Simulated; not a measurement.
# YbFeGe5, PBE: a self-consistent calculation at fixed positions

Program: an electronic-structure code (development build), plane waves with its own PAW datasets. The cell is a known structure type with other elements put in, at an estimated volume. It was generated, and needn't be a real material.

## Input

Lengths are in Å, energies in eV and positions fractional. Keys for the starting density, mixing and convergence are left out.

```yaml
crystal:
  lattice:
    - [4.16509889, 0.0, 0.0]
    - [0.0, 4.16509889, 0.0]
    - [0.0, 0.0, 6.6870216]
  atoms:
    - { symbol: Yb, position: [0.0, 0.0, 0.0] }
    - { symbol: Fe, position: [0.0, 0.0, 0.5] }
    - { symbol: Ge, position: [0.5, 0.5, 0.0] }
    - { symbol: Ge, position: [0.5, 0.0, 0.30735] }
    - { symbol: Ge, position: [0.0, 0.5, 0.30735] }
    - { symbol: Ge, position: [0.5, 0.0, 0.69265] }
    - { symbol: Ge, position: [0.0, 0.5, 0.69265] }
kpoints:
  mp_grid: { grid: [4, 4, 3], shift: [0.5, 0.5, 0.5] }
magnetization:
  spin_polarized: true
scf:
  occupations: { method: fermi_dirac }
hamiltonian:
  pseudopotentials: { kind: paw }
  xc: pbe
basis:
  ecutwfc: 420
```

## Result

- Free energy: -39751.6149 eV per cell, -5678.8021 eV per atom (its zero depends on the PAW datasets)
- Energy extrapolated to zero smearing: -39751.5276 eV per cell
- Valence electrons: 110
- k-points at the start of the run: 6
- Spin: collinear, with every site's spin moment under 0.01 μB

Electrons near each atom are the smooth valence density's integral over a sphere (radii in Å: Yb 1.40, Fe 1.40, Ge 1.40). The spheres may overlap, only waves up to 11 Å⁻¹ are summed, and the values aren't ionic charges.

| Atom | Electrons |
|---|---|
| Yb 1 | 22.26 |
| Fe 2 | 16.30 |
| Ge 3 | 12.95 |
| Ge 4 | 13.07 |
| Ge 5 | 13.07 |
| Ge 6 | 13.07 |
| Ge 7 | 13.07 |

Long-wave Fourier components of the smooth valence density, as its integral over the cell times exp(-iG·r), in electrons:

| h k l | d, Å | Re | Im |
|---|---|---|---|
| 0 0 1 | 6.687 | 1.80 | 0.00 |
| 0 1 0 | 4.165 | 21.4 | 0.00 |
| 1 0 0 | 4.165 | 21.4 | 0.00 |
| 0 1 1 | 3.535 | -5.15 | 0.00 |
| 0 1 -1 | 3.535 | -5.15 | 0.00 |
| 1 0 1 | 3.535 | -5.15 | 0.00 |
| 1 0 -1 | 3.535 | -5.15 | 0.00 |
| 0 0 2 | 3.344 | 9.17 | 0.00 |
| 1 1 0 | 2.945 | -1.10 | 0.00 |
| 1 -1 0 | 2.945 | -1.10 | 0.00 |
| 1 1 1 | 2.695 | 26.3 | 0.00 |
| 1 1 -1 | 2.695 | 26.3 | 0.00 |
| 1 -1 1 | 2.695 | 26.3 | 0.00 |
| 1 -1 -1 | 2.695 | 26.3 | 0.00 |

This state isn't known to be the ground state.
